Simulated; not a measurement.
# O4Na2Mn2, r2SCAN: a self-consistent calculation at fixed positions

Program: an electronic-structure code (development build), plane waves with its own PAW datasets. The cell matches entry 1527537 of the Crystallography Open Database, at 1.020 times its volume per atom.

## Input

Lengths are in Å, energies in eV and positions fractional. Keys for the starting density, mixing and convergence are left out.

```yaml
crystal:
  lattice:
    - [2.87770378, 0.0, 0.0]
    - [0.0, 6.37946364, 0.0]
    - [0.0, 0.0, 4.81630381]
  atoms:
    - { symbol: O, position: [0.25, 0.172, 0.75] }
    - { symbol: O, position: [0.75, 0.828, 0.25] }
    - { symbol: Na, position: [0.25, 0.133, 0.25] }
    - { symbol: Na, position: [0.75, 0.867, 0.75] }
    - { symbol: O, position: [0.25, 0.582, 0.75] }
    - { symbol: O, position: [0.75, 0.418, 0.25] }
    - { symbol: Mn, position: [0.25, 0.6265, 0.25] }
    - { symbol: Mn, position: [0.75, 0.3735, 0.75] }
kpoints:
  mp_grid: { grid: [6, 3, 4], shift: [0.0, 0.5, 0.0] }
magnetization:
  spin_polarized: false
scf:
  occupations: { method: fermi_dirac }
  lower_state_search: "off"
hamiltonian:
  pseudopotentials: { kind: paw }
  xc: r2scan
basis:
  ecutwfc: 500
```

## Result

- Free energy: -13059.9235 eV per cell, -1632.4904 eV per atom (its zero depends on the PAW datasets)
- Energy extrapolated to zero smearing: -13059.7373 eV per cell
- Valence electrons: 72
- k-points at the start of the run: 24
- Spin: not polarised

Electrons near each atom are the smooth valence density's integral over a sphere (radii in Å: O 0.95, Na 1.40, Mn 1.40). The spheres may overlap, only waves up to 11 Å⁻¹ are summed, and the values aren't ionic charges.

| Atom | Electrons |
|---|---|
| O 1 | 5.70 |
| O 2 | 5.70 |
| Na 3 | 8.48 |
| Na 4 | 8.48 |
| O 5 | 5.68 |
| O 6 | 5.68 |
| Mn 7 | 15.00 |
| Mn 8 | 15.00 |

Long-wave Fourier components of the smooth valence density, as its integral over the cell times exp(-iG·r), in electrons:

| h k l | d, Å | Re | Im |
|---|---|---|---|
| 0 1 0 | 6.380 | -12.5 | 0.00 |
| 0 1 1 | 3.844 | 9.81 | 0.00 |
| 0 1 -1 | 3.844 | -9.81 | 0.00 |
| 0 2 0 | 3.190 | -2.26 | 0.00 |
| 0 2 1 | 2.659 | -17.6 | 0.00 |
| 0 2 -1 | 2.659 | 17.6 | 0.00 |
| 1 1 0 | 2.623 | 0.86 | 0.00 |
| 1 -1 0 | 2.623 | -0.86 | 0.00 |
| 1 0 1 | 2.470 | -14.9 | 0.00 |
| 1 0 -1 | 2.470 | 14.9 | 0.00 |
| 0 0 2 | 2.408 | -44.9 | 0.00 |
| 1 1 1 | 2.304 | 1.27 | 0.00 |
| 1 1 -1 | 2.304 | -1.27 | 0.00 |
| 1 -1 1 | 2.304 | 1.27 | 0.00 |

This state isn't known to be the ground state.
